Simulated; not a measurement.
# Ti2O4, r2SCAN: a self-consistent calculation at fixed positions

Program: an electronic-structure code (development build), plane waves with its own PAW datasets. The cell is strained, with displaced atoms. It was generated, and needn't be a real material.

## Input

Lengths are in Å, energies in eV and positions fractional. Keys for the starting density, mixing and convergence are left out.

```yaml
crystal:
  lattice:
    - [-1.8054127, 1.91512179, 4.69274327]
    - [1.80050042, -1.73370533, 4.618682]
    - [1.79483317, 1.72312579, -4.62063451]
  atoms:
    - { symbol: Ti, position: [0.9991861, 0.99300314, 0.99361132] }
    - { symbol: Ti, position: [0.7440313, 0.25799481, 0.49916554] }
    - { symbol: O, position: [0.1763917, 0.17753449, 0.99724534] }
    - { symbol: O, position: [0.9266428, 0.42857655, 0.49919896] }
    - { symbol: O, position: [0.57219747, 0.0680173, 0.4999935] }
    - { symbol: O, position: [0.82534523, 0.8227202, 0.00437905] }
kpoints:
  mp_grid: { grid: [5, 5, 7], shift: [0.0, 0.0, 0.5] }
magnetization:
  spin_polarized: false
scf:
  occupations: { method: fermi_dirac }
  lower_state_search: "off"
hamiltonian:
  pseudopotentials: { kind: paw }
  xc: r2scan
basis:
  ecutwfc: 500
```

## Result

- Free energy: -7286.4356 eV per cell, -1214.4059 eV per atom (its zero depends on the PAW datasets)
- Energy extrapolated to zero smearing: -7286.4356 eV per cell
- Valence electrons: 48
- k-points at the start of the run: 88
- Spin: not polarised

Electrons near each atom are the smooth valence density's integral over a sphere (radii in Å: Ti 1.40, O 0.95). The spheres may overlap, only waves up to 11 Å⁻¹ are summed, and the values aren't ionic charges.

| Atom | Electrons |
|---|---|
| Ti 1 | 13.77 |
| Ti 2 | 13.69 |
| O 3 | 6.02 |
| O 4 | 6.07 |
| O 5 | 6.01 |
| O 6 | 6.06 |

Long-wave Fourier components of the smooth valence density, as its integral over the cell times exp(-iG·r), in electrons:

| h k l | d, Å | Re | Im |
|---|---|---|---|
| 1 1 -1 | 4.653 | 0.08 | 0.32 |
| 1 0 0 | 3.433 | 12.0 | 12.2 |
| 1 0 -1 | 3.355 | 12.2 | -12.3 |
| 0 1 0 | 3.353 | 11.7 | -11.5 |
| 0 1 -1 | 3.342 | 12.2 | 11.9 |
| 1 -1 0 | 2.564 | 0.02 | -0.77 |
| 0 0 1 | 2.549 | -0.01 | 0.18 |
| 2 1 -1 | 2.407 | -1.66 | 1.77 |
| 2 1 -2 | 2.350 | -1.57 | -1.72 |
| 1 2 -1 | 2.348 | -1.06 | -1.25 |
| 2 2 -2 | 2.326 | 8.07 | -0.13 |
| 1 2 -2 | 2.315 | -2.11 | 1.59 |
| 2 0 -1 | 2.273 | 2.34 | 0.23 |
| 1 1 0 | 2.261 | 2.29 | 0.17 |

This state isn't known to be the ground state.
